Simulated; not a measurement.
# Cd2B4H4, a composed functional: a self-consistent calculation at fixed positions

Program: an electronic-structure code (development build), plane waves with its own PAW datasets. The cell is a known structure type with other elements put in, at an estimated volume, with no exact symmetry. It was generated, and needn't be a real material.

## Input

Lengths are in Å, energies in eV and positions fractional. Keys for the starting density, mixing and convergence are left out.

```yaml
crystal:
  lattice:
    - [5.52351224, -0.00404712, -0.03048319]
    - [-0.00404712, 5.41983447, -0.09171411]
    - [-0.0166487, -0.05008986, 3.02450001]
  atoms:
    - { symbol: Cd, position: [0.997077, 0.018453, 0.014064] }
    - { symbol: Cd, position: [0.51213, 0.519653, 0.984488] }
    - { symbol: B, position: [0.394887, 0.887174, 0.045037] }
    - { symbol: B, position: [0.118236, 0.379429, 0.02419] }
    - { symbol: B, position: [0.611517, 0.124916, 0.98101] }
    - { symbol: B, position: [0.884031, 0.617162, 0.014909] }
    - { symbol: H, position: [0.170771, 0.665314, 0.5158] }
    - { symbol: H, position: [0.314492, 0.172508, 0.497274] }
    - { symbol: H, position: [0.813998, 0.337712, 0.53264] }
    - { symbol: H, position: [0.666664, 0.843576, 0.505343] }
kpoints:
  mp_grid: { grid: [3, 4, 6], shift: [0.0, 0.5, 0.0] }
magnetization:
  spin_polarized: false
scf:
  occupations: { method: fermi_dirac, width: 0.0181 }
  lower_state_search: "off"
hamiltonian:
  pseudopotentials: { kind: paw }
  xc: { exchange: { rpbe: 0.49, b88: 0.51 }, correlation: lyp }
basis:
  ecutwfc: 420
```

## Result

- Free energy: -17203.0573 eV per cell, -1720.3057 eV per atom (its zero depends on the PAW datasets)
- Energy extrapolated to zero smearing: -17203.0547 eV per cell
- Valence electrons: 56
- k-points at the start of the run: 36
- Spin: not polarised

Electrons near each atom are the smooth valence density's integral over a sphere (radii in Å: Cd 1.40, B 1.15, H 0.66). The spheres may overlap, only waves up to 11 Å⁻¹ are summed, and the values aren't ionic charges.

| Atom | Electrons |
|---|---|
| Cd 1 | 19.22 |
| Cd 2 | 19.27 |
| B 3 | 2.70 |
| B 4 | 2.68 |
| B 5 | 2.67 |
| B 6 | 2.66 |
| H 7 | 0.52 |
| H 8 | 0.53 |
| H 9 | 0.54 |
| H 10 | 0.54 |

Long-wave Fourier components of the smooth valence density, as its integral over the cell times exp(-iG·r), in electrons:

| h k l | d, Å | Re | Im |
|---|---|---|---|
| 1 0 0 | 5.523 | -0.14 | 1.69 |
| 0 1 0 | 5.418 | 0.01 | -0.07 |
| 1 -1 0 | 3.871 | 26.1 | 2.76 |
| 1 1 0 | 3.864 | 25.6 | -4.54 |
| 0 0 1 | 3.023 | 29.9 | -0.24 |
| 2 0 0 | 2.762 | 24.4 | -1.64 |
| 0 2 0 | 2.709 | 23.4 | -5.86 |
| 0 1 -1 | 2.678 | 0.00 | 2.33 |
| 1 0 -1 | 2.664 | 0.47 | 3.50 |
| 1 0 1 | 2.640 | -0.46 | -1.03 |
| 0 1 1 | 2.603 | -0.01 | -2.23 |
| 2 -1 0 | 2.462 | 0.90 | 1.84 |
| 2 1 0 | 2.459 | -0.26 | 2.41 |
| 1 -2 0 | 2.434 | -0.65 | 1.09 |

This state isn't known to be the ground state.
